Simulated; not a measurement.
# Bi8S16K8, PBE: a self-consistent calculation at fixed positions

Program: an electronic-structure code (development build), plane waves with its own PAW datasets. The cell is a crystal's, with a point defect. It was generated, and needn't be a real material.

## Input

Lengths are in Å, energies in eV and positions fractional. Keys for the starting density, mixing and convergence are left out.

```yaml
crystal:
  lattice:
    - [4.365085, 7.184188, -0.065874]
    - [-4.095187, 7.028363, -0.092565]
    - [-0.042365, -4.900658, 14.773435]
  atoms:
    - { symbol: Bi, position: [0.991475, 0.027648, 0.992588] }
    - { symbol: Bi, position: [0.99972, 0.995383, 0.502091] }
    - { symbol: Bi, position: [0.994668, 0.511225, 0.00017] }
    - { symbol: Bi, position: [0.001071, 0.496354, 0.491943] }
    - { symbol: Bi, position: [0.514949, 0.002889, 0.994817] }
    - { symbol: Bi, position: [0.481049, 0.017285, 0.501024] }
    - { symbol: S, position: [0.489836, 0.509894, 0.007693] }
    - { symbol: Bi, position: [0.490023, 0.519736, 0.503327] }
    - { symbol: K, position: [0.261327, 0.258365, 0.253806] }
    - { symbol: K, position: [0.244441, 0.252966, 0.751999] }
    - { symbol: K, position: [0.254333, 0.748227, 0.251419] }
    - { symbol: K, position: [0.243601, 0.754002, 0.753539] }
    - { symbol: K, position: [0.734153, 0.240849, 0.243791] }
    - { symbol: K, position: [0.747747, 0.261787, 0.756859] }
    - { symbol: K, position: [0.745855, 0.7476, 0.241004] }
    - { symbol: K, position: [0.735624, 0.76257, 0.755779] }
    - { symbol: S, position: [0.347019, 0.384761, 0.10387] }
    - { symbol: S, position: [0.348511, 0.360409, 0.606707] }
    - { symbol: Bi, position: [0.377331, 0.868526, 0.109703] }
    - { symbol: S, position: [0.367987, 0.883459, 0.613014] }
    - { symbol: S, position: [0.847737, 0.383502, 0.093079] }
    - { symbol: S, position: [0.850292, 0.373388, 0.59824] }
    - { symbol: S, position: [0.872065, 0.884556, 0.108316] }
    - { symbol: S, position: [0.877818, 0.833722, 0.59941] }
    - { symbol: S, position: [0.128566, 0.124831, 0.397425] }
    - { symbol: S, position: [0.126195, 0.126942, 0.902178] }
    - { symbol: S, position: [0.138391, 0.629348, 0.390803] }
    - { symbol: S, position: [0.110495, 0.653639, 0.905088] }
    - { symbol: S, position: [0.652022, 0.104503, 0.391317] }
    - { symbol: S, position: [0.643169, 0.134527, 0.899226] }
    - { symbol: S, position: [0.654659, 0.622631, 0.392896] }
    - { symbol: S, position: [0.629899, 0.626148, 0.889584] }
kpoints:
  mp_grid: { grid: [3, 3, 2], shift: [0.5, 0.0, 0.5] }
magnetization:
  spin_polarized: false
scf:
  occupations: { method: fermi_dirac }
  lower_state_search: "off"
hamiltonian:
  pseudopotentials: { kind: paw }
  xc: pbe
basis:
  ecutwfc: 420
```

## Result

- Free energy: -125926.2920 eV per cell, -3935.1966 eV per atom (its zero depends on the PAW datasets)
- Energy extrapolated to zero smearing: -125926.1770 eV per cell
- Valence electrons: 288
- k-points at the start of the run: 9
- Spin: not polarised

Electrons near each atom are the smooth valence density's integral over a sphere (radii in Å: Bi 1.40, S 1.32, K 1.40). The spheres may overlap, only waves up to 11 Å⁻¹ are summed, and the values aren't ionic charges.

| Atom | Electrons |
|---|---|
| Bi 1 | 12.77 |
| Bi 2 | 12.59 |
| Bi 3 | 12.63 |
| Bi 4 | 12.66 |
| Bi 5 | 12.64 |
| Bi 6 | 12.59 |
| S 7 | 4.84 |
| Bi 8 | 12.56 |
| K 9 | 7.86 |
| K 10 | 7.84 |
| K 11 | 7.88 |
| K 12 | 7.84 |
| K 13 | 7.85 |
| K 14 | 7.85 |
| K 15 | 7.89 |
| K 16 | 7.86 |
| S 17 | 5.18 |
| S 18 | 5.27 |
| Bi 19 | 12.94 |
| S 20 | 5.26 |
| S 21 | 5.20 |
| S 22 | 5.25 |
| S 23 | 5.25 |
| S 24 | 5.27 |
| S 25 | 5.29 |
| S 26 | 5.34 |
| S 27 | 5.27 |
| S 28 | 5.22 |
| S 29 | 5.23 |
| S 30 | 5.25 |
| S 31 | 5.24 |
| S 32 | 5.19 |

Long-wave Fourier components of the smooth valence density, as the integral over the cell of the density times exp(-iG·r), in electrons:

| h k l | d, Å | Re | Im |
|---|---|---|---|
| 0 0 1 | 14.718 | 0.11 | -5.45 |
| 0 0 2 | 7.359 | 57.6 | -5.09 |
| 1 0 0 | 7.280 | 2.48 | -4.25 |
| 0 1 0 | 7.038 | 13.2 | 6.55 |
| 1 1 -1 | 7.036 | -3.28 | -4.94 |
| 1 0 -1 | 7.018 | 6.38 | -2.84 |
| 0 1 -1 | 6.835 | 7.50 | 4.65 |
| 1 1 0 | 6.716 | -8.15 | -7.20 |
| 1 0 1 | 6.124 | -0.33 | 5.61 |
| 1 1 -2 | 6.034 | -0.32 | -3.14 |
| 0 1 1 | 5.954 | 15.4 | 1.24 |
| 1 0 -2 | 5.682 | 17.4 | -9.32 |
| 0 1 -2 | 5.604 | 1.58 | 1.54 |
| 1 1 1 | 5.474 | -5.90 | -4.20 |

This state isn't known to be the ground state.
